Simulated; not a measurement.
# Bi2Cd2I2F4, r2SCAN with spin-orbit coupling: a self-consistent calculation at fixed positions

Program: an electronic-structure code (development build), plane waves with its own PAW datasets. The cell is a known structure type with other elements put in, at an estimated volume. It was generated, and needn't be a real material.

## Input

Lengths are in Å, energies in eV and positions fractional. Keys for the starting density, mixing and convergence are left out.

```yaml
crystal:
  lattice:
    - [0.0, 3.936186, 0.0]
    - [6.412734, -1.968093, 0.0]
    - [0.146997, 0.0, -9.569851]
  atoms:
    - { symbol: Bi, position: [0.28679, 0.57358, 0.31286] }
    - { symbol: Bi, position: [0.71321, 0.42642, 0.68714] }
    - { symbol: Cd, position: [0.0, 0.0, 0.5] }
    - { symbol: Cd, position: [0.0, 0.0, 0.0] }
    - { symbol: I, position: [0.36088, 0.72176, 0.9234] }
    - { symbol: I, position: [0.63912, 0.27824, 0.0766] }
    - { symbol: F, position: [0.92128, 0.84256, 0.25835] }
    - { symbol: F, position: [0.07872, 0.15744, 0.74165] }
    - { symbol: F, position: [0.35803, 0.71606, 0.55798] }
    - { symbol: F, position: [0.64197, 0.28394, 0.44202] }
kpoints:
  mp_grid: { grid: [5, 3, 2], shift: [0.0, 0.5, 0.0] }
magnetization:
  noncollinear: true
  spin_orbit: true
scf:
  occupations: { method: fermi_dirac }
hamiltonian:
  pseudopotentials: { kind: paw_fr }
  xc: r2scan
basis:
  ecutwfc: 500
```

## Result

- Free energy: -59545.6451 eV per cell, -5954.5645 eV per atom (its zero depends on the PAW datasets)
- Energy extrapolated to zero smearing: -59545.6162 eV per cell
- Valence electrons: 132
- k-points at the start of the run: 16
- Spin: spinor wavefunctions, with every site's spin moment under 0.01 μB

Electrons near each atom are the smooth valence density's integral over a sphere (radii in Å: Bi 1.40, Cd 1.40, I 1.40, F 0.96). The spheres may overlap, only waves up to 11 Å⁻¹ are summed, and the values aren't ionic charges.

| Atom | Electrons |
|---|---|
| Bi 1 | 12.61 |
| Bi 2 | 12.61 |
| Cd 3 | 18.31 |
| Cd 4 | 18.69 |
| I 5 | 15.18 |
| I 6 | 15.18 |
| F 7 | 6.65 |
| F 8 | 6.65 |
| F 9 | 6.64 |
| F 10 | 6.64 |

Long-wave Fourier components of the smooth valence density, as its integral over the cell times exp(-iG·r), in electrons:

| h k l | d, Å | Re | Im |
|---|---|---|---|
| 0 0 1 | 9.570 | 4.19 | 0.00 |
| 0 1 0 | 6.412 | 12.6 | 0.00 |
| 0 1 1 | 5.365 | 9.16 | 0.00 |
| 0 1 -1 | 5.289 | 2.79 | 0.00 |
| 0 0 2 | 4.785 | 29.8 | 0.00 |
| 0 1 2 | 3.863 | 13.1 | 0.00 |
| 0 1 -2 | 3.807 | 50.4 | 0.00 |
| 1 0 0 | 3.763 | 13.6 | 0.00 |
| 1 -1 0 | 3.763 | 13.6 | 0.00 |
| 1 0 1 | 3.507 | -4.34 | 0.00 |
| 1 -1 -1 | 3.507 | -4.34 | 0.00 |
| 1 0 -1 | 3.497 | -5.67 | 0.00 |
| 1 -1 1 | 3.497 | -5.67 | 0.00 |
| 0 2 0 | 3.206 | 3.18 | 0.00 |

This state isn't known to be the ground state.
